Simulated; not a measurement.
# Ge2BLi4, PBEsol with spin-orbit coupling: a self-consistent calculation at fixed positions

Program: an electronic-structure code (development build), plane waves with its own PAW datasets. The cell is strained, with displaced atoms. It was generated, and needn't be a real material.

## Input

Lengths are in Å, energies in eV and positions fractional. Keys for the starting density, mixing and convergence are left out.

```yaml
crystal:
  lattice:
    - [4.55004, -0.109539, 0.082637]
    - [-2.369883, 3.770194, -0.045126]
    - [-2.193504, 1.287225, 6.208348]
  atoms:
    - { symbol: Ge, position: [0.316442, 0.554575, 0.237773] }
    - { symbol: Ge, position: [0.284851, 0.79352, 0.803015] }
    - { symbol: B, position: [0.10233, 0.861895, 0.393375] }
    - { symbol: Li, position: [0.844938, 0.189494, 0.537324] }
    - { symbol: Li, position: [0.73461, 0.365515, 0.086955] }
    - { symbol: Li, position: [0.019742, 0.05349, 0.004654] }
    - { symbol: Li, position: [0.543848, 0.484455, 0.612325] }
kpoints:
  mp_grid: { grid: [5, 5, 3], shift: [0.5, 0.0, 0.0] }
magnetization:
  noncollinear: true
  spin_orbit: true
scf:
  occupations: { method: fermi_dirac, width: 0.0527 }
hamiltonian:
  pseudopotentials: { kind: paw_fr }
  xc: pbesol
basis:
  ecutwfc: 420
```

## Result

- Free energy: -9470.6832 eV per cell, -1352.9547 eV per atom (its zero depends on the PAW datasets)
- Energy extrapolated to zero smearing: -9470.6713 eV per cell
- Valence electrons: 43
- k-points at the start of the run: 38
- Spin: spinor wavefunctions, with every site's spin moment under 0.01 μB

Electrons near each atom are the smooth valence density's integral over a sphere (radii in Å: Ge 1.40, B 1.15, Li 1.40). The spheres may overlap, only waves up to 11 Å⁻¹ are summed, and the values aren't ionic charges.

| Atom | Electrons |
|---|---|
| Ge 1 | 12.85 |
| Ge 2 | 12.78 |
| B 3 | 2.21 |
| Li 4 | 2.65 |
| Li 5 | 2.81 |
| Li 6 | 2.80 |
| Li 7 | 2.84 |

Long-wave Fourier components of the smooth valence density, as its integral over the cell times exp(-iG·r), in electrons:

| h k l | d, Å | Re | Im |
|---|---|---|---|
| 0 0 1 | 6.248 | 3.47 | -1.29 |
| 1 -1 -1 | 3.853 | -12.8 | 9.67 |
| 1 0 0 | 3.739 | -4.24 | -17.4 |
| 1 -1 0 | 3.693 | -8.44 | 8.26 |
| 0 1 0 | 3.642 | -6.80 | 10.9 |
| 1 0 -1 | 3.480 | 0.34 | -4.17 |
| 0 1 1 | 3.450 | -4.50 | 13.9 |
| 0 0 2 | 3.124 | -12.6 | 1.53 |
| 1 0 1 | 2.992 | 0.17 | -3.35 |
| 1 -1 -2 | 2.980 | 5.53 | -2.16 |
| 0 1 -1 | 2.911 | 6.04 | -7.91 |
| 1 -1 1 | 2.768 | 5.79 | -8.20 |
| 0 1 2 | 2.637 | 0.28 | -6.42 |
| 1 0 -2 | 2.627 | 0.24 | 15.3 |

This state isn't known to be the ground state.
